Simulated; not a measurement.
# VBr2, LDA with spin-orbit coupling: a self-consistent calculation at fixed positions

Program: an electronic-structure code (development build), plane waves with its own PAW datasets. The cell is a known structure type with other elements put in, then strained and with its atoms displaced. It was generated, and needn't be a real material.

## Input

Lengths are in Å, energies in eV and positions fractional. Keys for the starting density, mixing and convergence are left out.

```yaml
crystal:
  lattice:
    - [1.911759, 3.353175, 0.013976]
    - [-1.988821, 3.397667, 0.046763]
    - [-0.053097, 0.05679, 6.218468]
  atoms:
    - { symbol: V, position: [0.997377, 0.012204, 0.010617], spin: 2, spin_axis: [-0.00854, 0.00913, 0.99992] }
    - { symbol: Br, position: [0.229493, 0.380209, 0.247964] }
    - { symbol: Br, position: [0.701921, 0.687909, 0.758173] }
kpoints:
  mp_grid: { grid: [5, 5, 3], shift: [0.5, 0.0, 0.0] }
magnetization:
  noncollinear: true
  spin_orbit: true
scf:
  occupations: { method: fermi_dirac, width: 0.1452 }
hamiltonian:
  pseudopotentials: { kind: paw_fr }
  xc: lda
basis:
  ecutwfc: 420
```

## Result

- Free energy: -8250.4806 eV per cell, -2750.1602 eV per atom (its zero depends on the PAW datasets)
- Energy extrapolated to zero smearing: -8250.4308 eV per cell
- Valence electrons: 27
- k-points at the start of the run: 75
- Spin: spinor wavefunctions
- Total spin moment of the cell: about (0.0, 0.0, 3.0) μB

Electrons near each atom are the smooth valence density's integral over a sphere (radii in Å: V 1.40, Br 1.40). The spheres may overlap, only waves up to 11 Å⁻¹ are summed, and the values aren't ionic charges. The spin moments are the program's own, under a smooth weight round each atom that overlaps its neighbours', so an atom can show some of a neighbour's spin and they needn't add up to the total.

| Atom | Electrons | Spin moment (x, y, z), μB |
|---|---|---|
| V 1 | 11.84 | -0.02, 0.02, 2.39 |
| Br 2 | 6.09 | 0.00, 0.00, 0.01 |
| Br 3 | 6.05 | 0.00, 0.00, 0.00 |

Long-wave Fourier components of the smooth valence density, as the integral over the cell of the density times exp(-iG·r), in electrons:

| h k l | d, Å | Re | Im |
|---|---|---|---|
| 0 0 1 | 6.217 | 11.7 | -0.76 |
| 0 1 0 | 3.410 | 5.13 | 0.16 |
| 1 1 0 | 3.374 | 3.64 | -0.55 |
| 1 0 0 | 3.344 | 8.38 | 0.01 |
| 0 0 2 | 3.108 | 2.48 | -0.92 |
| 0 1 1 | 3.020 | 3.56 | -0.06 |
| 1 1 1 | 2.988 | 11.6 | -1.12 |
| 0 1 -1 | 2.960 | 12.6 | -0.93 |
| 1 0 -1 | 2.951 | 13.5 | 1.95 |
| 1 1 -1 | 2.944 | 4.58 | -0.03 |
| 1 0 1 | 2.938 | 2.89 | -1.50 |
| 0 1 2 | 2.325 | 8.10 | -1.78 |
| 1 1 2 | 2.307 | 8.94 | -1.39 |
| 1 0 -2 | 2.283 | 7.12 | 1.14 |

This state isn't known to be the ground state.
